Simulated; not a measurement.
# TiS2Li, ωPBEh: a self-consistent calculation at fixed positions

Program: an electronic-structure code (development build), plane waves with its own PAW datasets. The cell is strained, with displaced atoms. It was generated, and needn't be a real material.

## Input

Lengths are in Å, energies in eV and positions fractional. Keys for the starting density, mixing and convergence are left out.

```yaml
crystal:
  lattice:
    - [3.330055, 0.006187, 0.003028]
    - [-1.659669, 2.878618, -0.009151]
    - [0.005064, -0.014747, 5.586651]
  atoms:
    - { symbol: Ti, position: [0.980881, 0.985549, 5.3e-05], spin: 1.0 }
    - { symbol: S, position: [0.290213, 0.614557, 0.236804], spin: 0.0 }
    - { symbol: S, position: [0.656171, 0.350984, 0.738615], spin: 0.0 }
    - { symbol: Li, position: [0.070428, 0.04499, 0.497521], spin: 0.0 }
kpoints:
  mp_grid: { grid: [6, 6, 3], shift: [0, 0, 0] }
magnetization:
  spin_polarized: true
scf:
  occupations: { method: fermi_dirac }
hamiltonian:
  pseudopotentials: { kind: paw }
  xc: wpbeh
basis:
  ecutwfc: 420
```

## Result

- Free energy: -4516.5578 eV per cell, -1129.1394 eV per atom (its zero depends on the PAW datasets)
- Energy extrapolated to zero smearing: -4516.5432 eV per cell
- Valence electrons: 27
- k-points at the start of the run: 56
- Spin: collinear
- Total spin moment of the cell: about -0.7 μB

Electrons near each atom are the smooth valence density's integral over a sphere (radii in Å: Ti 1.40, S 1.32, Li 1.40). The spheres may overlap, only waves up to 11 Å⁻¹ are summed, and the values aren't ionic charges. The spin moments are the program's own, from other spheres that don't overlap.

| Atom | Electrons | Spin moment, μB |
|---|---|---|
| Ti 1 | 11.39 | -0.48 |
| S 2 | 5.72 | 0.01 |
| S 3 | 5.64 | 0.01 |
| Li 4 | 3.54 | -0.01 |

Long-wave Fourier components of the smooth valence density, as its integral over the cell times exp(-iG·r), in electrons:

| h k l | d, Å | Re | Im |
|---|---|---|---|
| 0 0 1 | 5.587 | 7.64 | -0.02 |
| 1 0 0 | 2.888 | 6.66 | -0.32 |
| 0 1 0 | 2.882 | 5.41 | -0.26 |
| 1 -1 0 | 2.879 | 6.90 | -0.21 |
| 0 0 2 | 2.793 | 3.92 | -0.69 |
| 1 0 -1 | 2.567 | 8.29 | 1.88 |
| 0 1 -1 | 2.567 | 1.76 | 1.00 |
| 1 0 1 | 2.564 | 1.25 | 0.60 |
| 1 -1 1 | 2.563 | 8.15 | 0.93 |
| 0 1 1 | 2.555 | 7.36 | 1.57 |
| 1 -1 -1 | 2.555 | 1.03 | 0.55 |
| 0 1 -2 | 2.011 | 7.29 | -0.07 |
| 1 -1 2 | 2.009 | 6.95 | 0.08 |
| 1 0 -2 | 2.009 | 6.81 | -0.09 |

This state isn't known to be the ground state. A hybrid can settle in a wrong state on a partly filled d or f shell, so these values are doubtful.
